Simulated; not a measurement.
# Pt4As4Zr2, a composed functional: a self-consistent calculation at fixed positions

Program: an electronic-structure code (development build), plane waves with its own PAW datasets. The cell is a known structure type with other elements put in, then strained and with its atoms displaced. It was generated, and needn't be a real material.

## Input

Lengths are in Å, energies in eV and positions fractional. Keys for the starting density, mixing and convergence are left out.

```yaml
crystal:
  lattice:
    - [3.797389, -0.013379, -0.006093]
    - [-1.910281, 3.284183, -0.001285]
    - [-0.026037, -0.021372, 16.120314]
  atoms:
    - { symbol: Pt, position: [0.313687, 0.639516, 0.173613] }
    - { symbol: Pt, position: [0.681659, 0.350349, 0.668747] }
    - { symbol: Pt, position: [0.331428, 0.647513, 0.322484] }
    - { symbol: Pt, position: [0.671183, 0.302376, 0.820829] }
    - { symbol: As, position: [0.334042, 0.680013, 0.605181] }
    - { symbol: As, position: [0.663549, 0.367714, 0.106458] }
    - { symbol: As, position: [0.31898, 0.664384, 0.898133] }
    - { symbol: As, position: [0.650642, 0.348397, 0.390417] }
    - { symbol: Zr, position: [0.979567, 0.006856, 0.005524] }
    - { symbol: Zr, position: [0.008483, 0.965192, 0.505499] }
kpoints:
  mp_grid: { grid: [6, 6, 2], shift: [0.0, 0.0, 0.0] }
magnetization:
  spin_polarized: false
scf:
  occupations: { method: fermi_dirac }
  lower_state_search: "off"
hamiltonian:
  pseudopotentials: { kind: paw }
  xc: { exchange: slater, correlation: lyp }
basis:
  ecutwfc: 420
```

## Result

- Free energy: -75568.7573 eV per cell, -7556.8757 eV per atom (its zero depends on the PAW datasets)
- Energy extrapolated to zero smearing: -75568.6243 eV per cell
- Valence electrons: 156
- k-points at the start of the run: 40
- Spin: not polarised

Electrons near each atom are the smooth valence density's integral over a sphere (radii in Å: Pt 1.40, As 1.40, Zr 1.40). The spheres may overlap, only waves up to 11 Å⁻¹ are summed, and the values aren't ionic charges.

| Atom | Electrons |
|---|---|
| Pt 1 | 17.17 |
| Pt 2 | 17.15 |
| Pt 3 | 17.15 |
| Pt 4 | 16.99 |
| As 5 | 14.62 |
| As 6 | 14.58 |
| As 7 | 14.34 |
| As 8 | 14.44 |
| Zr 9 | 10.05 |
| Zr 10 | 10.06 |

Long-wave Fourier components of the smooth valence density, as its integral over the cell times exp(-iG·r), in electrons:

| h k l | d, Å | Re | Im |
|---|---|---|---|
| 0 0 1 | 16.120 | -0.27 | -0.83 |
| 0 0 2 | 8.060 | -4.41 | -3.26 |
| 0 0 3 | 5.373 | 1.64 | 1.82 |
| 0 0 4 | 4.030 | -42.7 | -3.77 |
| 1 -1 0 | 3.296 | -29.5 | -1.03 |
| 0 1 0 | 3.277 | -35.5 | 1.19 |
| 1 0 0 | 3.276 | -29.2 | -0.65 |
| 1 -1 -1 | 3.230 | -12.6 | 10.4 |
| 1 -1 1 | 3.228 | 11.4 | -2.26 |
| 0 0 5 | 3.224 | 1.41 | 2.31 |
| 0 1 -1 | 3.213 | -12.6 | -7.31 |
| 1 0 -1 | 3.213 | 15.8 | -1.37 |
| 0 1 1 | 3.210 | 12.3 | 4.20 |
| 1 0 1 | 3.208 | -12.8 | 1.26 |

This state isn't known to be the ground state.
